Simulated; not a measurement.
# Lu2Ru4Si4, PBE: a self-consistent calculation at fixed positions

Program: an electronic-structure code (development build), plane waves with its own PAW datasets. The cell is strained, with displaced atoms. It was generated, and needn't be a real material.

## Input

Lengths are in Å, energies in eV and positions fractional. Keys for the starting density, mixing and convergence are left out.

```yaml
crystal:
  lattice:
    - [-1.989659, 1.97289, 4.623475]
    - [4.257532, 0.106796, 0.075244]
    - [2.203251, 6.54672, -4.805403]
  atoms:
    - { symbol: Lu, position: [0.999823, 0.005592, 0.996227] }
    - { symbol: Lu, position: [0.492766, 0.994494, 0.503125] }
    - { symbol: Ru, position: [0.122142, 0.247918, 0.626451] }
    - { symbol: Ru, position: [0.613836, 0.259711, 0.120634] }
    - { symbol: Ru, position: [0.38573, 0.753835, 0.869883] }
    - { symbol: Ru, position: [0.868336, 0.747058, 0.380429] }
    - { symbol: Si, position: [0.404676, 0.282104, 0.857614] }
    - { symbol: Si, position: [0.911189, 0.282884, 0.360352] }
    - { symbol: Si, position: [0.08925, 0.720041, 0.639781] }
    - { symbol: Si, position: [0.586824, 0.723258, 0.13394] }
kpoints:
  mp_grid: { grid: [4, 5, 3], shift: [0.0, 0.5, 0.5] }
magnetization:
  spin_polarized: true
scf:
  occupations: { method: fermi_dirac }
hamiltonian:
  pseudopotentials: { kind: paw }
  xc: pbe
basis:
  ecutwfc: 420
```

## Result

- Free energy: -55517.7833 eV per cell, -5551.7783 eV per atom (its zero depends on the PAW datasets)
- Energy extrapolated to zero smearing: -55517.6698 eV per cell
- Valence electrons: 130
- k-points at the start of the run: 31
- Spin: collinear, with every site's spin moment under 0.01 μB

Electrons near each atom are the smooth valence density's integral over a sphere (radii in Å: Lu 1.40, Ru 1.40, Si 1.40). The spheres may overlap, only waves up to 11 Å⁻¹ are summed, and the values aren't ionic charges.

| Atom | Electrons |
|---|---|
| Lu 1 | 22.91 |
| Lu 2 | 22.90 |
| Ru 3 | 16.15 |
| Ru 4 | 16.09 |
| Ru 5 | 16.17 |
| Ru 6 | 16.06 |
| Si 7 | 5.23 |
| Si 8 | 4.88 |
| Si 9 | 5.14 |
| Si 10 | 5.03 |

Long-wave Fourier components of the smooth valence density, as its integral over the cell times exp(-iG·r), in electrons:

| h k l | d, Å | Re | Im |
|---|---|---|---|
| 0 0 1 | 7.883 | -0.26 | 2.22 |
| 1 0 0 | 4.941 | -1.44 | -0.55 |
| 1 0 -1 | 4.701 | -19.0 | 0.30 |
| 0 0 2 | 3.941 | 38.4 | 0.09 |
| 0 1 0 | 3.929 | 37.2 | 0.03 |
| 1 -1 -1 | 3.820 | 39.5 | 0.84 |
| 0 1 1 | 3.813 | -0.50 | -0.35 |
| 1 0 1 | 3.811 | 36.1 | 0.91 |
| 1 -1 0 | 3.620 | 1.64 | 0.14 |
| 1 0 -2 | 3.498 | 1.67 | -0.38 |
| 1 -1 -2 | 3.281 | 1.91 | -2.16 |
| 0 1 -1 | 3.280 | -0.02 | -3.60 |
| 0 1 2 | 3.087 | -0.43 | 0.42 |
| 1 -1 1 | 2.932 | -0.22 | -0.23 |

This state isn't known to be the ground state.
